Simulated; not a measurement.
# TiCa15O16, PBE +U: a self-consistent calculation at fixed positions

Program: an electronic-structure code (development build), plane waves with its own PAW datasets. The cell is a crystal's, with a point defect. It was generated, and needn't be a real material.

## Input

Lengths are in Å, energies in eV and positions fractional. Keys for the starting density, mixing and convergence are left out.

```yaml
crystal:
  lattice:
    - [-4.86961395, 4.86961395, 4.86961395]
    - [4.86961395, -4.86961395, 4.86961395]
    - [4.86961395, 4.86961395, -4.86961395]
  atoms:
    - { symbol: Ti, position: [0.0, 0.0, 0.0] }
    - { symbol: Ca, position: [0.0, 0.25, 0.75] }
    - { symbol: Ca, position: [0.0, 0.5, 0.5] }
    - { symbol: Ca, position: [0.0, 0.75, 0.25] }
    - { symbol: Ca, position: [0.25, 0.0, 0.75] }
    - { symbol: Ca, position: [0.25, 0.25, 0.5] }
    - { symbol: Ca, position: [0.25, 0.5, 0.25] }
    - { symbol: Ca, position: [0.25, 0.75, 0.0] }
    - { symbol: Ca, position: [0.5, 0.0, 0.5] }
    - { symbol: Ca, position: [0.5, 0.25, 0.25] }
    - { symbol: Ca, position: [0.5, 0.5, 0.0] }
    - { symbol: Ca, position: [0.5, 0.75, 0.75] }
    - { symbol: Ca, position: [0.75, 0.0, 0.25] }
    - { symbol: Ca, position: [0.75, 0.25, 0.0] }
    - { symbol: Ca, position: [0.75, 0.5, 0.75] }
    - { symbol: Ca, position: [0.75, 0.75, 0.5] }
    - { symbol: O, position: [0.5, 0.5, 0.5] }
    - { symbol: O, position: [0.5, 0.75, 0.25] }
    - { symbol: O, position: [0.5, 0.0, 0.0] }
    - { symbol: O, position: [0.5, 0.25, 0.75] }
    - { symbol: O, position: [0.75, 0.5, 0.25] }
    - { symbol: O, position: [0.751552538, 0.751552538, 0.0] }
    - { symbol: O, position: [0.751552538, 0.0, 0.751552538] }
    - { symbol: O, position: [0.75, 0.25, 0.5] }
    - { symbol: O, position: [0.0, 0.5, 0.0] }
    - { symbol: O, position: [0.0, 0.751552538, 0.751552538] }
    - { symbol: O, position: [0.0, 0.0, 0.5] }
    - { symbol: O, position: [0.0, 0.248447462, 0.248447462] }
    - { symbol: O, position: [0.25, 0.5, 0.75] }
    - { symbol: O, position: [0.25, 0.75, 0.5] }
    - { symbol: O, position: [0.248447462, 0.0, 0.248447462] }
    - { symbol: O, position: [0.248447462, 0.248447462, 0.0] }
kpoints:
  mp_grid: { grid: [3, 3, 3], shift: [0.5, 0.5, 0.5] }
magnetization:
  spin_polarized: true
  initial_magnetization: 1.0
scf:
  occupations: { method: fermi_dirac, width: 0.0981 }
hamiltonian:
  pseudopotentials: { kind: paw }
  xc: pbe
  hubbard:
    projectors: all-electron-ortho-atomic
    sites: [{ species: Ti, l: d, u_eff: 3.63 }]
basis:
  ecutwfc: 420
total_charge: 1
```

## Result

- Free energy: -38891.2421 eV per cell, -1215.3513 eV per atom (its zero depends on the PAW datasets)
- Energy extrapolated to zero smearing: -38891.2420 eV per cell
- Valence electrons: 257
- k-points at the start of the run: 14 (the crystal's symmetry wasn't imposed)
- Spin: collinear

Electrons near each atom are the smooth valence density's integral over a sphere (radii in Å: Ti 1.40, Ca 1.40, O 0.95). The spheres may overlap, only waves up to 11 Å⁻¹ are summed, and the values aren't ionic charges. The spin moments are the program's own, from other spheres that don't overlap.

| Atom | Electrons | Spin moment, μB |
|---|---|---|
| Ti 1 | 10.29 | 0.86 |
| Ca 2 | 8.59 | 0.00 |
| Ca 3 | 8.57 | 0.00 |
| Ca 4 | 8.59 | 0.00 |
| Ca 5 | 8.59 | 0.00 |
| Ca 6 | 8.59 | 0.00 |
| Ca 7 | 8.59 | 0.00 |
| Ca 8 | 8.59 | 0.00 |
| Ca 9 | 8.57 | 0.00 |
| Ca 10 | 8.59 | 0.00 |
| Ca 11 | 8.57 | 0.00 |
| Ca 12 | 8.59 | 0.00 |
| Ca 13 | 8.59 | 0.00 |
| Ca 14 | 8.59 | 0.00 |
| Ca 15 | 8.59 | 0.00 |
| Ca 16 | 8.59 | 0.00 |
| O 17 | 5.64 | 0.00 |
| O 18 | 5.64 | 0.00 |
| O 19 | 5.64 | 0.00 |
| O 20 | 5.64 | 0.00 |
| O 21 | 5.64 | 0.00 |
| O 22 | 5.62 | -0.01 |
| O 23 | 5.62 | -0.01 |
| O 24 | 5.64 | 0.00 |
| O 25 | 5.64 | 0.00 |
| O 26 | 5.62 | -0.01 |
| O 27 | 5.64 | 0.00 |
| O 28 | 5.62 | -0.01 |
| O 29 | 5.64 | 0.00 |
| O 30 | 5.64 | 0.00 |
| O 31 | 5.62 | -0.01 |
| O 32 | 5.62 | -0.01 |

Eigenvalues of the Hubbard occupation matrices (spin up; spin down):

- Ti 1 3d: 0.09 0.09 0.21 0.23 0.99; 0.05 0.07 0.07 0.18 0.18

Long-wave Fourier components of the smooth valence density, as its integral over the cell times exp(-iG·r), in electrons:

| h k l | d, Å | Re | Im |
|---|---|---|---|
| 0 0 1 | 6.887 | 2.02 | 0.00 |
| 0 1 0 | 6.887 | 1.99 | 0.00 |
| 0 1 -1 | 6.887 | 1.99 | 0.00 |
| 1 0 0 | 6.887 | 1.99 | 0.00 |
| 1 0 -1 | 6.887 | 1.99 | 0.00 |
| 1 -1 0 | 6.887 | 2.00 | 0.00 |
| 1 1 -1 | 4.870 | 1.49 | 0.00 |
| 1 -1 1 | 4.870 | 1.56 | 0.00 |
| 1 -1 -1 | 4.870 | 1.56 | 0.00 |
| 0 1 1 | 3.976 | 1.96 | 0.00 |
| 0 1 -2 | 3.976 | 1.96 | 0.00 |
| 0 2 -1 | 3.976 | 1.90 | 0.00 |
| 1 0 1 | 3.976 | 1.96 | 0.00 |
| 1 0 -2 | 3.976 | 1.96 | 0.00 |

This state isn't known to be the ground state.
